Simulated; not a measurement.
# PtPb, PBEsol: a self-consistent calculation at fixed positions

Program: an electronic-structure code (development build), plane waves with its own PAW datasets. The cell is a known structure type with other elements put in, at an estimated volume. It was generated, and needn't be a real material.

## Input

Lengths are in Å, energies in eV and positions fractional. Keys for the starting density, mixing and convergence are left out.

```yaml
crystal:
  lattice:
    - [3.682655, 0.0, 0.0]
    - [0.0, 3.682655, 0.0]
    - [0.0, 0.0, 3.682655]
  atoms:
    - { symbol: Pt, position: [0.0, 0.0, 0.0] }
    - { symbol: Pb, position: [0.5, 0.5, 0.5] }
kpoints:
  mp_grid: { grid: [5, 5, 5], shift: [0.5, 0.5, 0.5] }
magnetization:
  spin_polarized: false
scf:
  occupations: { method: fermi_dirac }
  lower_state_search: "off"
hamiltonian:
  pseudopotentials: { kind: paw }
  xc: pbesol
basis:
  ecutwfc: 420
```

## Result

- Free energy: -24138.1480 eV per cell, -12069.0740 eV per atom (its zero depends on the PAW datasets)
- Energy extrapolated to zero smearing: -24138.1300 eV per cell
- Valence electrons: 32
- k-points at the start of the run: 10
- Spin: not polarised

Electrons near each atom are the smooth valence density's integral over a sphere (radii in Å: Pt 1.40, Pb 1.40). The spheres may overlap, only waves up to 11 Å⁻¹ are summed, and the values aren't ionic charges.

| Atom | Electrons |
|---|---|
| Pt 1 | 16.70 |
| Pb 2 | 11.88 |

Long-wave Fourier components of the smooth valence density, as the integral over the cell of the density times exp(-iG·r), in electrons:

| h k l | d, Å | Re | Im |
|---|---|---|---|
| 0 0 1 | 3.683 | 3.85 | 0.00 |
| 0 1 0 | 3.683 | 3.85 | 0.00 |
| 1 0 0 | 3.683 | 3.85 | 0.00 |
| 0 1 1 | 2.604 | 15.7 | 0.00 |
| 0 1 -1 | 2.604 | 15.7 | 0.00 |
| 1 0 1 | 2.604 | 15.7 | 0.00 |
| 1 0 -1 | 2.604 | 15.7 | 0.00 |
| 1 1 0 | 2.604 | 15.7 | 0.00 |
| 1 -1 0 | 2.604 | 15.7 | 0.00 |
| 1 1 1 | 2.126 | 2.30 | 0.00 |
| 1 1 -1 | 2.126 | 2.30 | 0.00 |
| 1 -1 1 | 2.126 | 2.30 | 0.00 |
| 1 -1 -1 | 2.126 | 2.30 | 0.00 |
| 0 0 2 | 1.841 | 9.15 | 0.00 |

This state isn't known to be the ground state.
